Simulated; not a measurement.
# PbRhMn3, PBE0: a self-consistent calculation at fixed positions

Program: an electronic-structure code (development build), plane waves with its own PAW datasets. The cell is a known structure type with other elements put in, at an estimated volume. It was generated, and needn't be a real material.

## Input

Lengths are in Å, energies in eV and positions fractional. Keys for the starting density, mixing and convergence are left out.

```yaml
crystal:
  lattice:
    - [4.439836, 0.0, 0.0]
    - [0.0, 4.439836, 0.0]
    - [0.0, 0.0, 4.439836]
  atoms:
    - { symbol: Pb, position: [0.0, 0.0, 0.0] }
    - { symbol: Rh, position: [0.5, 0.5, 0.5] }
    - { symbol: Mn, position: [0.0, 0.5, 0.5] }
    - { symbol: Mn, position: [0.5, 0.0, 0.5] }
    - { symbol: Mn, position: [0.5, 0.5, 0.0] }
kpoints:
  mp_grid: { grid: [3, 3, 3], shift: [0, 0, 0] }
magnetization:
  spin_polarized: false
scf:
  occupations: { method: methfessel_paxton, width: 0.0214 }
hamiltonian:
  pseudopotentials: { kind: paw }
  xc: pbe0
basis:
  ecutwfc: 420
```

## Result

The hybrid ran on the mesh above. Its free energy and density were then corrected to a 4×4×4 mesh, by adding the change that a PBE run showed between the two meshes.

- Free energy: -29991.8835 eV per cell, -5998.3767 eV per atom (its zero depends on the PAW datasets)
- Valence electrons: 76
- k-points at the start of the run: 4
- Spin: not polarised

Electrons near each atom are the smooth valence density's integral over a sphere (radii in Å: Pb 1.40, Rh 1.40, Mn 1.40). The spheres may overlap, only waves up to 11 Å⁻¹ are summed, and the values aren't ionic charges.

| Atom | Electrons |
|---|---|
| Pb 1 | 11.94 |
| Rh 2 | 17.26 |
| Mn 3 | 14.73 |
| Mn 4 | 14.73 |
| Mn 5 | 14.73 |

Long-wave Fourier components of the smooth valence density, as its integral over the cell times exp(-iG·r), in electrons:

| h k l | d, Å | Re | Im |
|---|---|---|---|
| 0 0 1 | 4.440 | -15.9 | 0.00 |
| 0 1 0 | 4.440 | -15.9 | 0.00 |
| 1 0 0 | 4.440 | -15.9 | 0.00 |
| 0 1 1 | 3.139 | 8.20 | 0.00 |
| 0 1 -1 | 3.139 | 8.20 | 0.00 |
| 1 0 1 | 3.139 | 8.20 | 0.00 |
| 1 0 -1 | 3.139 | 8.20 | 0.00 |
| 1 1 0 | 3.139 | 8.20 | 0.00 |
| 1 -1 0 | 3.139 | 8.20 | 0.00 |
| 1 1 1 | 2.563 | 25.0 | 0.00 |
| 1 1 -1 | 2.563 | 25.0 | 0.00 |
| 1 -1 1 | 2.563 | 25.0 | 0.00 |
| 1 -1 -1 | 2.563 | 25.0 | 0.00 |
| 0 0 2 | 2.220 | 37.4 | 0.00 |

This state isn't known to be the ground state.
